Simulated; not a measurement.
# Te4Ce2, RPBE: a self-consistent calculation at fixed positions

Program: an electronic-structure code (development build), plane waves with its own PAW datasets. The cell is a slab in vacuum. It was generated, and needn't be a real material.

## Input

Lengths are in Å, energies in eV and positions fractional. Keys for the starting density, mixing and convergence are left out.

```yaml
crystal:
  lattice:
    - [4.533649, 0.0, 0.0]
    - [0.067714, -4.502449, 0.0]
    - [0.0, 0.0, 18.616447]
  atoms:
    - { symbol: Te, position: [0.999335, 0.992714, 0.153128] }
    - { symbol: Te, position: [0.496303, 0.504697, 0.152102] }
    - { symbol: Te, position: [0.975749, 0.506379, 0.46319] }
    - { symbol: Te, position: [0.507334, 0.010271, 0.3398] }
    - { symbol: Ce, position: [0.985616, 0.478383, 0.281447] }
    - { symbol: Ce, position: [0.502508, 0.996692, 0.028318] }
kpoints:
  mp_grid: { grid: [4, 4, 1], shift: [0.5, 0.0, 0.0] }
magnetization:
  spin_polarized: false
scf:
  occupations: { method: fermi_dirac }
  lower_state_search: "off"
hamiltonian:
  pseudopotentials: { kind: paw }
  xc: rpbe
basis:
  ecutwfc: 420
```

## Result

- Free energy: -41128.3382 eV per cell, -6854.7230 eV per atom (its zero depends on the PAW datasets)
- Energy extrapolated to zero smearing: -41127.9658 eV per cell
- Valence electrons: 88
- k-points at the start of the run: 8
- Spin: not polarised

Electrons near each atom are the smooth valence density's integral over a sphere (radii in Å: Te 1.40, Ce 1.40). The spheres may overlap, only waves up to 11 Å⁻¹ are summed, and the values aren't ionic charges.

| Atom | Electrons |
|---|---|
| Te 1 | 14.13 |
| Te 2 | 14.13 |
| Te 3 | 13.87 |
| Te 4 | 14.05 |
| Ce 5 | 9.26 |
| Ce 6 | 9.31 |

Long-wave Fourier components of the smooth valence density, as its integral over the cell times exp(-iG·r), in electrons:

| h k l | d, Å | Re | Im |
|---|---|---|---|
| 0 0 1 | 18.616 | 3.38 | -56.2 |
| 0 0 2 | 9.308 | -3.02 | -7.70 |
| 0 0 3 | 6.205 | -10.5 | -15.0 |
| 0 0 4 | 4.654 | -8.42 | 5.52 |
| 1 0 0 | 4.533 | -0.10 | 3.02 |
| 0 1 0 | 4.502 | -0.04 | -0.26 |
| 1 0 1 | 4.404 | -12.3 | -0.51 |
| 1 0 -1 | 4.404 | -15.1 | -3.99 |
| 0 1 1 | 4.376 | 12.9 | -1.01 |
| 0 1 -1 | 4.376 | 14.4 | 2.65 |
| 1 0 2 | 4.075 | 0.96 | 0.71 |
| 1 0 -2 | 4.075 | 4.32 | 1.17 |
| 0 1 2 | 4.053 | -1.40 | 1.73 |
| 0 1 -2 | 4.053 | -4.81 | 1.14 |

This state isn't known to be the ground state.
